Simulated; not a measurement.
# F6Cr2K2, LDA: a self-consistent calculation at fixed positions

Program: an electronic-structure code (development build), plane waves with its own PAW datasets. The cell is strained, with displaced atoms. It was generated, and needn't be a real material.

## Input

Lengths are in Å, energies in eV and positions fractional. Keys for the starting density, mixing and convergence are left out.

```yaml
crystal:
  lattice:
    - [-0.356384, 5.784919, 0.040345]
    - [2.721257, 2.930663, 4.307502]
    - [2.7173, 2.870994, -4.264468]
  atoms:
    - { symbol: F, position: [0.987345, 0.225889, 0.220329] }
    - { symbol: F, position: [0.036243, 0.77676, 0.758142] }
    - { symbol: F, position: [0.481547, 0.256699, 0.777382] }
    - { symbol: F, position: [0.494004, 0.753969, 0.235043] }
    - { symbol: F, position: [0.418823, 0.291871, 0.280508] }
    - { symbol: F, position: [0.551017, 0.723863, 0.733169] }
    - { symbol: Cr, position: [0.472603, 0.521749, 0.510466] }
    - { symbol: K, position: [0.023071, 0.233378, 0.733677] }
    - { symbol: K, position: [0.98749, 0.760607, 0.25174] }
    - { symbol: Cr, position: [0.470391, 0.986551, 0.012852] }
kpoints:
  mp_grid: { grid: [4, 4, 4], shift: [0.5, 0.0, 0.0] }
magnetization:
  spin_polarized: false
scf:
  occupations: { method: fermi_dirac }
  lower_state_search: "off"
hamiltonian:
  pseudopotentials: { kind: paw }
  xc: lda
basis:
  ecutwfc: 420
```

## Result

- Free energy: -14404.3312 eV per cell, -1440.4331 eV per atom (its zero depends on the PAW datasets)
- Energy extrapolated to zero smearing: -14404.0609 eV per cell
- Valence electrons: 88
- k-points at the start of the run: 32
- Spin: not polarised

Electrons near each atom are the smooth valence density's integral over a sphere (radii in Å: F 0.96, Cr 1.40, K 1.40). The spheres may overlap, only waves up to 11 Å⁻¹ are summed, and the values aren't ionic charges.

| Atom | Electrons |
|---|---|
| F 1 | 6.67 |
| F 2 | 6.70 |
| F 3 | 6.64 |
| F 4 | 6.69 |
| F 5 | 6.67 |
| F 6 | 6.72 |
| Cr 7 | 13.54 |
| K 8 | 7.83 |
| K 9 | 7.82 |
| Cr 10 | 13.65 |

Long-wave Fourier components of the smooth valence density, as its integral over the cell times exp(-iG·r), in electrons:

| h k l | d, Å | Re | Im |
|---|---|---|---|
| 1 1 0 | 4.827 | 1.07 | -3.09 |
| 0 1 0 | 4.799 | 0.46 | 2.61 |
| 0 0 1 | 4.791 | 0.54 | -0.10 |
| 1 0 1 | 4.765 | -0.37 | -0.24 |
| 0 1 -1 | 4.286 | 21.7 | 0.28 |
| 1 0 0 | 4.216 | -20.5 | -7.35 |
| 1 1 1 | 3.976 | -20.1 | -1.17 |
| 1 1 -1 | 3.019 | -17.0 | -5.25 |
| 1 -1 1 | 2.992 | -16.2 | -2.59 |
| 1 2 0 | 2.931 | -15.6 | -1.40 |
| 1 0 2 | 2.899 | -16.8 | -1.70 |
| 2 1 1 | 2.893 | 19.5 | 5.39 |
| 0 1 1 | 2.893 | 18.1 | -1.65 |
| 1 2 -1 | 2.576 | 4.38 | -4.42 |

This state isn't known to be the ground state.
